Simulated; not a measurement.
# FeS2, r2SCAN: a self-consistent calculation at fixed positions

Program: an electronic-structure code (development build), plane waves with its own PAW datasets. The system is an isolated atom, molecule or cluster in a periodic box.

## Input

Lengths are in Å, energies in eV and positions fractional. Keys for the starting density, mixing and convergence are left out.

```yaml
crystal:
  lattice:
    - [10.780445, 0.0, 0.0]
    - [0.0, 11.51717, 0.0]
    - [0.0, 0.0, 12.68848]
  atoms:
    - { symbol: Fe, position: [0.552423868, 0.581054199, 0.524423023], spin: 4 }
    - { symbol: S, position: [0.447576132, 0.562668379, 0.380271705] }
    - { symbol: S, position: [0.535191037, 0.418945801, 0.619728295] }
kpoints:
  mp_grid: { grid: [1, 1, 1], shift: [0.0, 0.0, 0.0] }
magnetization:
  spin_polarized: true
scf:
  occupations: { method: gaussian, width: 0.0943 }
hamiltonian:
  pseudopotentials: { kind: paw }
  xc: r2scan
basis:
  ecutwfc: 500
```

## Result

- Free energy: -6294.0132 eV per cell, -2098.0044 eV per atom (its zero depends on the PAW datasets)
- Energy extrapolated to zero smearing: -6294.0132 eV per cell
- Valence electrons: 28
- k-points at the start of the run: 1
- Spin: collinear
- Total spin moment of the cell: about 4.0 μB

Electrons near each atom are the smooth valence density's integral over a sphere (radii in Å: Fe 1.40, S 1.32). The spheres may overlap, only waves up to 11 Å⁻¹ are summed, and the values aren't ionic charges. The spin moments are the program's own, from other spheres that don't overlap.

| Atom | Electrons | Spin moment, μB |
|---|---|---|
| Fe 1 | 15.17 | 3.26 |
| S 2 | 5.10 | 0.15 |
| S 3 | 5.03 | -0.06 |

Long-wave Fourier components of the smooth valence density, as its integral over the cell times exp(-iG·r), in electrons:

| h k l | d, Å | Re | Im |
|---|---|---|---|
| 0 0 1 | 12.688 | -23.7 | 2.28 |
| 0 1 0 | 11.517 | -23.8 | 6.71 |
| 1 0 0 | 10.780 | -25.4 | 4.23 |
| 0 1 1 | 8.528 | 22.4 | -8.45 |
| 0 1 -1 | 8.528 | 17.9 | -4.83 |
| 1 0 1 | 8.216 | 18.9 | -6.43 |
| 1 0 -1 | 8.216 | 24.3 | -2.04 |
| 1 1 0 | 7.870 | 20.6 | -9.72 |
| 1 -1 0 | 7.870 | 22.6 | 2.59 |
| 1 1 1 | 6.688 | -16.7 | 11.1 |
| 1 1 -1 | 6.688 | -17.5 | 8.34 |
| 1 -1 1 | 6.688 | -15.4 | -0.38 |
| 1 -1 -1 | 6.688 | -24.0 | -4.66 |
| 0 0 2 | 6.344 | 14.3 | -4.22 |

This state isn't known to be the ground state.
